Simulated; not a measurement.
# FeCoO4Tl2, r2SCAN: a self-consistent calculation at fixed positions

Program: an electronic-structure code (development build), plane waves with its own PAW datasets. The cell is a crystal's, with a point defect. It was generated, and needn't be a real material.

## Input

Lengths are in Å, energies in eV and positions fractional. Keys for the starting density, mixing and convergence are left out.

```yaml
crystal:
  lattice:
    - [5.760694, -0.119819, 0.098831]
    - [-2.984114, 4.876092, -0.068743]
    - [0.155938, -3.230377, 4.876955]
  atoms:
    - { symbol: Fe, position: [0.351301, 0.722257, 0.092108] }
    - { symbol: Co, position: [0.641049, 0.273916, 0.870035] }
    - { symbol: O, position: [0.503982, 0.011607, 0.511707] }
    - { symbol: O, position: [0.522108, 0.045043, 0.013268] }
    - { symbol: O, position: [0.021549, 0.515363, 0.005544] }
    - { symbol: O, position: [0.51538, 0.520358, 0.98952] }
    - { symbol: Tl, position: [0.099974, 0.239718, 0.366648] }
    - { symbol: Tl, position: [0.869237, 0.754374, 0.621058] }
kpoints:
  mp_grid: { grid: [4, 5, 4], shift: [0.0, 0.0, 0.0] }
magnetization:
  spin_polarized: false
scf:
  occupations: { method: fermi_dirac, width: 0.012 }
  lower_state_search: "off"
hamiltonian:
  pseudopotentials: { kind: paw }
  xc: r2scan
basis:
  ecutwfc: 500
```

## Result

- Free energy: -34802.8420 eV per cell, -4350.3553 eV per atom (its zero depends on the PAW datasets)
- Energy extrapolated to zero smearing: -34802.8399 eV per cell
- Valence electrons: 83
- k-points at the start of the run: 42
- Spin: not polarised

Electrons near each atom are the smooth valence density's integral over a sphere (radii in Å: Fe 1.40, Co 1.39, O 0.95, Tl 1.40). The spheres may overlap, only waves up to 11 Å⁻¹ are summed, and the values aren't ionic charges.

| Atom | Electrons |
|---|---|
| Fe 1 | 17.78 |
| Co 2 | 18.53 |
| O 3 | 5.62 |
| O 4 | 5.71 |
| O 5 | 5.93 |
| O 6 | 5.74 |
| Tl 7 | 11.11 |
| Tl 8 | 11.10 |

Long-wave Fourier components of the smooth valence density, as its integral over the cell times exp(-iG·r), in electrons:

| h k l | d, Å | Re | Im |
|---|---|---|---|
| 0 0 1 | 4.862 | 18.7 | 2.88 |
| 1 -1 0 | 4.709 | -16.5 | -0.64 |
| 1 0 0 | 4.638 | -13.9 | 2.49 |
| 0 1 -1 | 4.580 | -18.9 | 1.59 |
| 1 -1 1 | 4.210 | -0.65 | -0.78 |
| 0 1 0 | 4.004 | -3.57 | -1.80 |
| 1 0 -1 | 3.991 | 0.28 | 1.83 |
| 1 0 1 | 2.951 | -36.2 | -4.96 |
| 0 1 -2 | 2.916 | -35.9 | 7.10 |
| 1 -1 -1 | 2.906 | -36.2 | 1.22 |
| 2 -1 0 | 2.877 | 36.2 | 4.20 |
| 1 -2 1 | 2.854 | 36.1 | 1.98 |
| 1 1 -1 | 2.753 | 34.7 | -0.17 |
| 1 -1 2 | 2.562 | -3.50 | 2.57 |

This state isn't known to be the ground state.
